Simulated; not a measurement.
# Cr4In8, r2SCAN: a self-consistent calculation at fixed positions

Program: an electronic-structure code (development build), plane waves with its own PAW datasets. The cell is a known structure type with other elements put in, at an estimated volume. It was generated, and needn't be a real material.

## Input

Lengths are in Å, energies in eV and positions fractional. Keys for the starting density, mixing and convergence are left out.

```yaml
crystal:
  lattice:
    - [0.0, 5.440331, 0.0]
    - [0.0, -2.720165, 9.237616]
    - [4.740329, 2.720165, 0.0]
  atoms:
    - { symbol: Cr, position: [0.87296, 0.74592, 0.0] }
    - { symbol: Cr, position: [0.12704, 0.25408, 0.0] }
    - { symbol: Cr, position: [0.37704, 0.75408, 0.5] }
    - { symbol: Cr, position: [0.12296, 0.24592, 0.5] }
    - { symbol: In, position: [0.58141, 0.16282, 0.0] }
    - { symbol: In, position: [0.41859, 0.83718, 0.0] }
    - { symbol: In, position: [0.66859, 0.33718, 0.5] }
    - { symbol: In, position: [0.83141, 0.66282, 0.5] }
    - { symbol: In, position: [0.83537, 0.0, 0.32926] }
    - { symbol: In, position: [0.16463, 0.0, 0.67074] }
    - { symbol: In, position: [0.41463, 0.5, 0.17074] }
    - { symbol: In, position: [0.08537, 0.5, 0.82926] }
kpoints:
  mp_grid: { grid: [4, 2, 4], shift: [0.0, 0.0, 0.0] }
magnetization:
  spin_polarized: false
scf:
  occupations: { method: fermi_dirac }
  lower_state_search: "off"
hamiltonian:
  pseudopotentials: { kind: paw }
  xc: r2scan
basis:
  ecutwfc: 500
```

## Result

- Free energy: -58420.6311 eV per cell, -4868.3859 eV per atom (its zero depends on the PAW datasets)
- Energy extrapolated to zero smearing: -58420.4855 eV per cell
- Valence electrons: 160
- k-points at the start of the run: 14
- Spin: not polarised

Electrons near each atom are the smooth valence density's integral over a sphere (radii in Å: Cr 1.40, In 1.40). The spheres may overlap, only waves up to 11 Å⁻¹ are summed, and the values aren't ionic charges.

| Atom | Electrons |
|---|---|
| Cr 1 | 13.30 |
| Cr 2 | 13.30 |
| Cr 3 | 13.30 |
| Cr 4 | 13.30 |
| In 5 | 11.53 |
| In 6 | 11.53 |
| In 7 | 11.53 |
| In 8 | 11.53 |
| In 9 | 11.55 |
| In 10 | 11.55 |
| In 11 | 11.55 |
| In 12 | 11.55 |

Long-wave Fourier components of the smooth valence density, as its integral over the cell times exp(-iG·r), in electrons:

| h k l | d, Å | Re | Im |
|---|---|---|---|
| 0 2 0 | 4.619 | -25.0 | 0.00 |
| 1 0 0 | 4.572 | 9.05 | -9.05 |
| 1 0 1 | 4.572 | 9.05 | 9.05 |
| 1 -1 0 | 4.572 | 9.05 | 9.05 |
| 1 -1 1 | 4.572 | 9.05 | -9.05 |
| 0 1 1 | 4.218 | 0.46 | 0.00 |
| 0 1 -1 | 4.218 | 0.46 | 0.00 |
| 1 1 1 | 3.746 | -7.20 | 7.20 |
| 1 -2 0 | 3.746 | -7.19 | 7.19 |
| 1 -2 1 | 3.746 | -7.19 | -7.19 |
| 1 1 0 | 3.746 | -7.20 | -7.20 |
| 1 2 0 | 2.909 | 7.80 | -7.80 |
| 1 2 1 | 2.909 | 7.80 | 7.80 |
| 1 -3 0 | 2.909 | 7.80 | 7.80 |

This state isn't known to be the ground state.
